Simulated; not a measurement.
# TbAs, PBE: a self-consistent calculation at fixed positions

Program: an electronic-structure code (development build), plane waves with its own PAW datasets. The cell is a known structure type with other elements put in, at an estimated volume. It was generated, and needn't be a real material.

## Input

Lengths are in Å, energies in eV and positions fractional. Keys for the starting density, mixing and convergence are left out.

```yaml
crystal:
  lattice:
    - [0.0, 2.91895, 2.91895]
    - [2.91895, 0.0, 2.91895]
    - [2.91895, 2.91895, 0.0]
  atoms:
    - { symbol: Tb, position: [0.0, 0.0, 0.0] }
    - { symbol: As, position: [0.5, 0.5, 0.5] }
kpoints:
  mp_grid: { grid: [5, 5, 5], shift: [0.0, 0.0, 0.0] }
magnetization:
  spin_polarized: false
scf:
  occupations: { method: fermi_dirac }
  lower_state_search: "off"
hamiltonian:
  pseudopotentials: { kind: paw }
  xc: pbe
basis:
  ecutwfc: 420
```

## Result

- Free energy: -14797.5667 eV per cell, -7398.7834 eV per atom (its zero depends on the PAW datasets)
- Energy extrapolated to zero smearing: -14797.1608 eV per cell
- Valence electrons: 34
- k-points at the start of the run: 10
- Spin: not polarised

Electrons near each atom are the smooth valence density's integral over a sphere (radii in Å: Tb 1.40, As 1.40). The spheres may overlap, only waves up to 11 Å⁻¹ are summed, and the values aren't ionic charges.

| Atom | Electrons |
|---|---|
| Tb 1 | 16.87 |
| As 2 | 14.21 |

Long-wave Fourier components of the smooth valence density, as its integral over the cell times exp(-iG·r), in electrons:

| h k l | d, Å | Re | Im |
|---|---|---|---|
| 0 0 1 | 3.370 | 1.73 | 0.00 |
| 0 1 0 | 3.370 | 1.73 | 0.00 |
| 1 0 0 | 3.370 | 1.73 | 0.00 |
| 1 1 1 | 3.370 | 1.73 | 0.00 |
| 0 1 1 | 2.919 | 21.3 | 0.00 |
| 1 0 1 | 2.919 | 21.3 | 0.00 |
| 1 1 0 | 2.919 | 21.3 | 0.00 |
| 0 1 -1 | 2.064 | 15.4 | 0.00 |
| 1 0 -1 | 2.064 | 15.4 | 0.00 |
| 1 1 2 | 2.064 | 15.4 | 0.00 |
| 1 2 1 | 2.064 | 15.4 | 0.00 |
| 1 -1 0 | 2.064 | 15.4 | 0.00 |
| 2 1 1 | 2.064 | 15.4 | 0.00 |
| 0 1 2 | 1.760 | 0.23 | 0.00 |

This state isn't known to be the ground state.
